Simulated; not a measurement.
# AsFe2Lu3O6, RPBE: a self-consistent calculation at fixed positions

Program: an electronic-structure code (development build), plane waves with its own PAW datasets. The cell is a slab in vacuum. It was generated, and needn't be a real material.

## Input

Lengths are in Å, energies in eV and positions fractional. Keys for the starting density, mixing and convergence are left out.

```yaml
crystal:
  lattice:
    - [5.303532, 0.0, 0.0]
    - [-2.716388, 4.571004, 0.0]
    - [0.0, 0.0, 20.72543243]
  atoms:
    - { symbol: As, position: [0.196597, 0.226801, 0.54592275] }
    - { symbol: Fe, position: [0.901463, 0.575328, 0.53400027], spin: -3.0 }
    - { symbol: Fe, position: [0.530493, 0.876227, 0.536072], spin: -3.0 }
    - { symbol: Lu, position: [0.567442, 0.546763, 0.41921129] }
    - { symbol: Lu, position: [0.885966, 0.208975, 0.41066083] }
    - { symbol: Lu, position: [0.183702, 0.878723, 0.41012413] }
    - { symbol: O, position: [0.921789, 0.226507, 0.58885397] }
    - { symbol: O, position: [0.221346, 0.560935, 0.49088579] }
    - { symbol: O, position: [0.548224, 0.218795, 0.49117377] }
    - { symbol: O, position: [0.190843, 0.909145, 0.58987587] }
    - { symbol: O, position: [0.934219, 0.930872, 0.48904619] }
    - { symbol: O, position: [0.532752, 0.540027, 0.58482832] }
kpoints:
  mp_grid: { grid: [4, 4, 1], shift: [0.5, 0.5, 0.0] }
magnetization:
  spin_polarized: true
scf:
  occupations: { method: fermi_dirac, width: 0.0164 }
  lower_state_search: "off"
hamiltonian:
  pseudopotentials: { kind: paw }
  xc: rpbe
efield:
  axis: 3
  dipole_correction: true
  amplitude: -0.154
basis:
  ecutwfc: 420
```

## Result

- Free energy: -61476.0859 eV per cell, -5123.0072 eV per atom (its zero depends on the PAW datasets)
- Valence electrons: 158
- Spin: collinear
- Total spin moment of the cell: about -7.2 μB

Electrons near each atom are the smooth valence density's integral over a sphere (radii in Å: As 1.40, Fe 1.40, Lu 1.40, O 0.95). The spheres may overlap, only waves up to 11 Å⁻¹ are summed, and the values aren't ionic charges. The spin moments are the program's own, from other spheres that don't overlap.

| Atom | Electrons | Spin moment, μB |
|---|---|---|
| As 1 | 15.59 | 0.03 |
| Fe 2 | 15.91 | -3.25 |
| Fe 3 | 15.82 | -3.24 |
| Lu 4 | 23.19 | 0.06 |
| Lu 5 | 23.12 | 0.04 |
| Lu 6 | 23.18 | 0.04 |
| O 7 | 5.73 | -0.11 |
| O 8 | 5.81 | -0.11 |
| O 9 | 5.74 | -0.10 |
| O 10 | 5.62 | -0.23 |
| O 11 | 5.83 | -0.07 |
| O 12 | 5.63 | -0.15 |

Long-wave Fourier components of the smooth valence density, as its integral over the cell times exp(-iG·r), in electrons:

| h k l | d, Å | Re | Im |
|---|---|---|---|
| 0 0 1 | 20.725 | -142 | -18.8 |
| 0 0 2 | 10.363 | 98.4 | 29.0 |
| 0 0 3 | 6.909 | -42.8 | -26.0 |
| 0 0 4 | 5.181 | -7.93 | 10.8 |
| 1 -1 0 | 4.615 | 4.89 | -2.51 |
| 0 1 0 | 4.571 | 0.76 | 1.85 |
| 1 0 0 | 4.559 | 8.96 | -0.67 |
| 1 -1 1 | 4.505 | -6.72 | 2.15 |
| 1 -1 -1 | 4.505 | -1.81 | 1.98 |
| 0 1 1 | 4.464 | 0.47 | -3.16 |
| 0 1 -1 | 4.464 | -0.46 | -1.29 |
| 1 0 1 | 4.453 | -4.26 | -1.88 |
| 1 0 -1 | 4.453 | -10.2 | 2.72 |
| 1 -1 2 | 4.216 | 6.67 | -0.55 |

This state isn't known to be the ground state.
